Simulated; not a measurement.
# Tb2H2Cl2, a composed functional: a self-consistent calculation at fixed positions

Program: an electronic-structure code (development build), plane waves with its own PAW datasets. The cell is a known structure type with other elements put in, then strained and with its atoms displaced. It was generated, and needn't be a real material.

## Input

Lengths are in Å, energies in eV and positions fractional. Keys for the starting density, mixing and convergence are left out.

```yaml
crystal:
  lattice:
    - [3.983872, 0.005299, 0.035612]
    - [0.005299, 4.020562, -0.009731]
    - [0.063447, -0.017337, 6.904914]
  atoms:
    - { symbol: Tb, position: [0.024554, 0.476436, 0.1836] }
    - { symbol: Tb, position: [0.494389, 0.945445, 0.883339] }
    - { symbol: H, position: [0.984907, 0.079859, 0.978331] }
    - { symbol: H, position: [0.49625, 0.460055, 0.997542] }
    - { symbol: Cl, position: [0.06769, 0.492725, 0.722935] }
    - { symbol: Cl, position: [0.528807, 0.985568, 0.298659] }
kpoints:
  mp_grid: { grid: [5, 5, 3], shift: [0.5, 0.5, 0.0] }
magnetization:
  spin_polarized: false
scf:
  occupations: { method: fermi_dirac }
  lower_state_search: "off"
hamiltonian:
  pseudopotentials: { kind: paw }
  xc: { exchange: { rpbe: 0.54, slater: 0.46 }, correlation: lyp }
basis:
  ecutwfc: 420
```

## Result

- Free energy: -21765.4773 eV per cell, -3627.5796 eV per atom (its zero depends on the PAW datasets)
- Energy extrapolated to zero smearing: -21764.6628 eV per cell
- Valence electrons: 54
- k-points at the start of the run: 38
- Spin: not polarised

Electrons near each atom are the smooth valence density's integral over a sphere (radii in Å: Tb 1.40, H 0.66, Cl 1.28). The spheres may overlap, only waves up to 11 Å⁻¹ are summed, and the values aren't ionic charges.

| Atom | Electrons |
|---|---|
| Tb 1 | 16.94 |
| Tb 2 | 16.99 |
| H 3 | 0.71 |
| H 4 | 0.71 |
| Cl 5 | 6.23 |
| Cl 6 | 6.25 |

Long-wave Fourier components of the smooth valence density, as the integral over the cell of the density times exp(-iG·r), in electrons:

| h k l | d, Å | Re | Im |
|---|---|---|---|
| 0 0 1 | 6.904 | 18.5 | -3.77 |
| 0 1 0 | 4.021 | -0.80 | 2.23 |
| 1 0 0 | 3.983 | -0.47 | -3.74 |
| 0 1 -1 | 3.482 | 7.34 | -10.0 |
| 1 0 1 | 3.478 | -2.91 | -13.5 |
| 0 1 1 | 3.467 | -0.80 | 13.5 |
| 0 0 2 | 3.452 | -12.8 | 4.43 |
| 1 0 -1 | 3.424 | -4.75 | 11.4 |
| 1 1 0 | 2.834 | -26.3 | -2.67 |
| 1 -1 0 | 2.826 | -25.9 | 9.26 |
| 1 0 2 | 2.632 | -9.88 | -18.8 |
| 1 -1 1 | 2.630 | -8.86 | 6.15 |
| 1 1 1 | 2.630 | -7.01 | 0.11 |
| 0 1 -2 | 2.626 | 13.2 | -19.5 |

This state isn't known to be the ground state. Spin polarisation was switched off, and a magnetic state may lie much lower.
